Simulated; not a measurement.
# La2O6Mn2, r2SCAN +U: a self-consistent calculation at fixed positions

Program: an electronic-structure code (development build), plane waves with its own PAW datasets. The cell matches entry 1542145 of the Crystallography Open Database, at 1.043 times its volume per atom.

## Input

Lengths are in Å, energies in eV and positions fractional. Keys for the starting density, mixing and convergence are left out.

```yaml
crystal:
  lattice:
    - [3.934375, 0.0, 3.934375]
    - [0.0, 3.934375, 0.0]
    - [3.934375, 0.0, -3.934375]
  atoms:
    - { symbol: La, position: [0.0, 0.0, 0.0] }
    - { symbol: La, position: [0.5, 0.0, 0.5] }
    - { symbol: O, position: [0.25, 0.5, 0.25] }
    - { symbol: O, position: [0.75, 0.5, 0.75] }
    - { symbol: O, position: [0.25, 0.5, 0.75] }
    - { symbol: O, position: [0.75, 0.5, 0.25] }
    - { symbol: O, position: [0.0, 0.0, 0.5] }
    - { symbol: O, position: [0.5, 0.0, 0.0] }
    - { symbol: Mn, position: [0.0, 0.5, 0.5] }
    - { symbol: Mn, position: [0.5, 0.5, 0.0] }
kpoints:
  mp_grid: { grid: [3, 5, 3], shift: [0.0, 0.0, 0.0] }
magnetization:
  spin_polarized: true
scf:
  occupations: { method: fermi_dirac, width: 0.0171 }
hamiltonian:
  pseudopotentials: { kind: paw }
  xc: r2scan
  hubbard:
    projectors: all-electron-ortho-atomic
    sites: [{ species: Mn, l: d, u_eff: 1.37 }]
basis:
  ecutwfc: 500
```

## Result

- Free energy: -23761.5670 eV per cell, -2376.1567 eV per atom (its zero depends on the PAW datasets)
- Energy extrapolated to zero smearing: -23761.5667 eV per cell
- Valence electrons: 88
- k-points at the start of the run: 9
- Spin: collinear
- Total spin moment of the cell: about 8.0 μB

Electrons near each atom are the smooth valence density's integral over a sphere (radii in Å: La 1.40, O 0.95, Mn 1.40). The spheres may overlap, only waves up to 11 Å⁻¹ are summed, and the values aren't ionic charges. The spin moments are the program's own, from other spheres that don't overlap.

| Atom | Electrons | Spin moment, μB |
|---|---|---|
| La 1 | 8.03 | 0.01 |
| La 2 | 8.03 | 0.01 |
| O 3 | 5.74 | 0.01 |
| O 4 | 5.74 | 0.01 |
| O 5 | 5.74 | 0.01 |
| O 6 | 5.74 | 0.01 |
| O 7 | 5.74 | 0.00 |
| O 8 | 5.74 | 0.00 |
| Mn 9 | 15.28 | 3.44 |
| Mn 10 | 15.28 | 3.44 |

Long-wave Fourier components of the smooth valence density, as its integral over the cell times exp(-iG·r), in electrons:

| h k l | d, Å | Re | Im |
|---|---|---|---|
| 0 1 0 | 3.934 | -22.3 | 0.00 |
| 1 0 1 | 3.934 | -22.3 | 0.00 |
| 1 0 -1 | 3.934 | -22.3 | 0.00 |
| 0 0 2 | 2.782 | 17.8 | 0.00 |
| 1 1 1 | 2.782 | 17.9 | 0.00 |
| 1 1 -1 | 2.782 | 17.9 | 0.00 |
| 1 -1 1 | 2.782 | 17.9 | 0.00 |
| 1 -1 -1 | 2.782 | 17.9 | 0.00 |
| 2 0 0 | 2.782 | 17.8 | 0.00 |
| 0 1 2 | 2.272 | 8.95 | 0.00 |
| 0 1 -2 | 2.272 | 8.95 | 0.00 |
| 2 1 0 | 2.272 | 8.95 | 0.00 |
| 2 -1 0 | 2.272 | 8.95 | 0.00 |
| 0 2 0 | 1.967 | 35.2 | 0.00 |

This state isn't known to be the ground state.
